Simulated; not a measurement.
# Se4In2, PBE: a self-consistent calculation at fixed positions

Program: an electronic-structure code (development build), plane waves with its own PAW datasets. The cell is a known structure type with other elements put in, at an estimated volume. It was generated, and needn't be a real material.

## Input

Lengths are in Å, energies in eV and positions fractional. Keys for the starting density, mixing and convergence are left out.

```yaml
crystal:
  lattice:
    - [0.0, 4.603863, 0.0]
    - [4.603863, 0.0, 0.0]
    - [2.301931, 2.301931, -8.123382]
  atoms:
    - { symbol: Se, position: [0.5, 0.0, 0.0] }
    - { symbol: Se, position: [0.0, 0.5, 0.0] }
    - { symbol: Se, position: [0.329, 0.329, 0.342] }
    - { symbol: Se, position: [0.671, 0.671, 0.658] }
    - { symbol: In, position: [0.138, 0.138, 0.724] }
    - { symbol: In, position: [0.862, 0.862, 0.276] }
kpoints:
  mp_grid: { grid: [4, 4, 3], shift: [0.5, 0.5, 0.0] }
magnetization:
  spin_polarized: false
scf:
  occupations: { method: fermi_dirac }
  lower_state_search: "off"
hamiltonian:
  pseudopotentials: { kind: paw }
  xc: pbe
basis:
  ecutwfc: 420
```

## Result

- Free energy: -33070.7395 eV per cell, -5511.7899 eV per atom (its zero depends on the PAW datasets)
- Energy extrapolated to zero smearing: -33070.6079 eV per cell
- Valence electrons: 90
- k-points at the start of the run: 16
- Spin: not polarised

Electrons near each atom are the smooth valence density's integral over a sphere (radii in Å: Se 1.40, In 1.40). The spheres may overlap, only waves up to 11 Å⁻¹ are summed, and the values aren't ionic charges.

| Atom | Electrons |
|---|---|
| Se 1 | 14.63 |
| Se 2 | 14.63 |
| Se 3 | 14.69 |
| Se 4 | 14.69 |
| In 5 | 11.15 |
| In 6 | 11.15 |

Long-wave Fourier components of the smooth valence density, as its integral over the cell times exp(-iG·r), in electrons:

| h k l | d, Å | Re | Im |
|---|---|---|---|
| 0 0 1 | 8.123 | 9.71 | 0.00 |
| 0 1 0 | 4.429 | -0.03 | 0.00 |
| 0 1 1 | 4.429 | -0.03 | 0.00 |
| 1 0 0 | 4.429 | -0.03 | 0.00 |
| 1 0 1 | 4.429 | -0.03 | 0.00 |
| 0 0 2 | 4.062 | -2.44 | 0.00 |
| 0 1 2 | 3.508 | 9.25 | 0.00 |
| 0 1 -1 | 3.508 | 9.25 | 0.00 |
| 1 0 2 | 3.508 | 9.25 | 0.00 |
| 1 0 -1 | 3.508 | 9.25 | 0.00 |
| 1 -1 0 | 3.255 | 16.0 | 0.00 |
| 1 1 1 | 3.255 | 16.0 | 0.00 |
| 1 1 0 | 3.022 | -36.1 | 0.00 |
| 1 -1 1 | 3.022 | -36.1 | 0.00 |

This state isn't known to be the ground state.
